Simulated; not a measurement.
# P2Cu2Th, a composed functional: a self-consistent calculation at fixed positions

Program: an electronic-structure code (development build), plane waves with its own PAW datasets. The cell is strained, with displaced atoms. It was generated, and needn't be a real material.

## Input

Lengths are in Å, energies in eV and positions fractional. Keys for the starting density, mixing and convergence are left out.

```yaml
crystal:
  lattice:
    - [2.098027, 3.511391, -0.043392]
    - [-2.057391, 3.48793, 0.045749]
    - [-0.143161, 0.002186, 6.690939]
  atoms:
    - { symbol: P, position: [0.356844, 0.34665, 0.267231] }
    - { symbol: P, position: [0.716468, 0.619002, 0.752169] }
    - { symbol: Cu, position: [0.325638, 0.336863, 0.639022] }
    - { symbol: Cu, position: [0.672917, 0.651762, 0.367062] }
    - { symbol: Th, position: [0.96656, 0.019602, 0.992194] }
kpoints:
  mp_grid: { grid: [5, 5, 3], shift: [0.5, 0.0, 0.0] }
magnetization:
  spin_polarized: false
scf:
  occupations: { method: cold, width: 0.025 }
  lower_state_search: "off"
hamiltonian:
  pseudopotentials: { kind: paw }
  xc: { exchange: slater, correlation: pbe }
basis:
  ecutwfc: 420
```

## Result

- Free energy: -27238.1287 eV per cell, -5447.6257 eV per atom (its zero depends on the PAW datasets)
- Energy extrapolated to zero smearing: -27238.1287 eV per cell
- Valence electrons: 60
- k-points at the start of the run: 38
- Spin: not polarised

Electrons near each atom are the smooth valence density's integral over a sphere (radii in Å: P 1.39, Cu 1.40, Th 1.40). The spheres may overlap, only waves up to 11 Å⁻¹ are summed, and the values aren't ionic charges.

| Atom | Electrons |
|---|---|
| P 1 | 4.61 |
| P 2 | 4.72 |
| Cu 3 | 18.51 |
| Cu 4 | 18.51 |
| Th 5 | 8.55 |

Long-wave Fourier components of the smooth valence density, as its integral over the cell times exp(-iG·r), in electrons:

| h k l | d, Å | Re | Im |
|---|---|---|---|
| 0 0 1 | 6.686 | -14.6 | 0.91 |
| 1 0 0 | 3.589 | -11.3 | 1.56 |
| 0 1 0 | 3.553 | -15.1 | -1.61 |
| 1 1 0 | 3.499 | -11.9 | 0.06 |
| 0 0 2 | 3.343 | -3.87 | 1.19 |
| 1 0 -1 | 3.212 | -3.05 | -0.19 |
| 0 1 1 | 3.187 | 30.8 | 0.01 |
| 1 0 1 | 3.115 | 29.3 | 1.68 |
| 1 1 1 | 3.102 | -2.63 | -0.32 |
| 1 1 -1 | 3.099 | 29.3 | 2.10 |
| 0 1 -1 | 3.091 | -1.28 | -0.64 |
| 1 0 -2 | 2.492 | 28.1 | 1.18 |
| 0 1 2 | 2.481 | -15.9 | -0.04 |
| 1 1 2 | 2.419 | 27.0 | 0.32 |

This state isn't known to be the ground state.
